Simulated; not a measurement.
# FeI6Rb3, PBE: a self-consistent calculation at fixed positions

Program: an electronic-structure code (development build), plane waves with its own PAW datasets. The cell is a known structure type with other elements put in, then strained and with its atoms displaced. It was generated, and needn't be a real material.

## Input

Lengths are in Å, energies in eV and positions fractional. Keys for the starting density, mixing and convergence are left out.

```yaml
crystal:
  lattice:
    - [0.00859, 5.64804, 5.594841]
    - [5.639182, 0.024332, 5.579098]
    - [5.626305, 5.619421, 0.037209]
  atoms:
    - { symbol: Fe, position: [0.000565, 0.977519, 0.0201] }
    - { symbol: I, position: [0.785854, 0.214813, 0.242337] }
    - { symbol: I, position: [0.201312, 0.753785, 0.271368] }
    - { symbol: I, position: [0.197565, 0.779964, 0.804249] }
    - { symbol: I, position: [0.777581, 0.211584, 0.793411] }
    - { symbol: I, position: [0.191873, 0.253601, 0.788245] }
    - { symbol: I, position: [0.781469, 0.752783, 0.238382] }
    - { symbol: Rb, position: [0.250123, 0.215311, 0.25914] }
    - { symbol: Rb, position: [0.722891, 0.747704, 0.776143] }
    - { symbol: Rb, position: [0.502372, 0.484326, 0.521994] }
kpoints:
  mp_grid: { grid: [3, 3, 3], shift: [0.5, 0.5, 0.0] }
magnetization:
  spin_polarized: false
scf:
  occupations: { method: fermi_dirac }
  lower_state_search: "off"
hamiltonian:
  pseudopotentials: { kind: paw }
  xc: pbe
basis:
  ecutwfc: 420
```

## Result

- Free energy: -59366.2294 eV per cell, -5936.6229 eV per atom (its zero depends on the PAW datasets)
- Energy extrapolated to zero smearing: -59366.0955 eV per cell
- Valence electrons: 145
- k-points at the start of the run: 14
- Spin: not polarised

Electrons near each atom are the smooth valence density's integral over a sphere (radii in Å: Fe 1.40, I 1.40, Rb 1.40). The spheres may overlap, only waves up to 11 Å⁻¹ are summed, and the values aren't ionic charges.

| Atom | Electrons |
|---|---|
| Fe 1 | 16.10 |
| I 2 | 15.19 |
| I 3 | 15.19 |
| I 4 | 15.25 |
| I 5 | 15.20 |
| I 6 | 15.18 |
| I 7 | 15.21 |
| Rb 8 | 7.44 |
| Rb 9 | 7.44 |
| Rb 10 | 7.60 |

Long-wave Fourier components of the smooth valence density, as its integral over the cell times exp(-iG·r), in electrons:

| h k l | d, Å | Re | Im |
|---|---|---|---|
| 1 1 1 | 6.500 | 18.9 | -0.08 |
| 1 0 0 | 6.487 | 29.7 | 1.56 |
| 0 1 0 | 6.463 | 18.7 | 2.00 |
| 0 0 1 | 6.443 | 20.5 | -2.60 |
| 0 1 1 | 5.628 | 38.3 | -2.35 |
| 1 0 1 | 5.621 | 37.3 | -1.50 |
| 1 1 0 | 5.568 | 36.7 | 4.99 |
| 1 -1 0 | 3.979 | 7.74 | -0.21 |
| 1 1 2 | 3.976 | 7.44 | 5.46 |
| 2 1 1 | 3.975 | 8.30 | -1.31 |
| 1 2 1 | 3.966 | 5.54 | 8.88 |
| 1 0 -1 | 3.951 | 8.71 | 2.76 |
| 0 1 -1 | 3.937 | 5.37 | 2.20 |
| 2 1 2 | 3.397 | 3.84 | 1.03 |

This state isn't known to be the ground state.
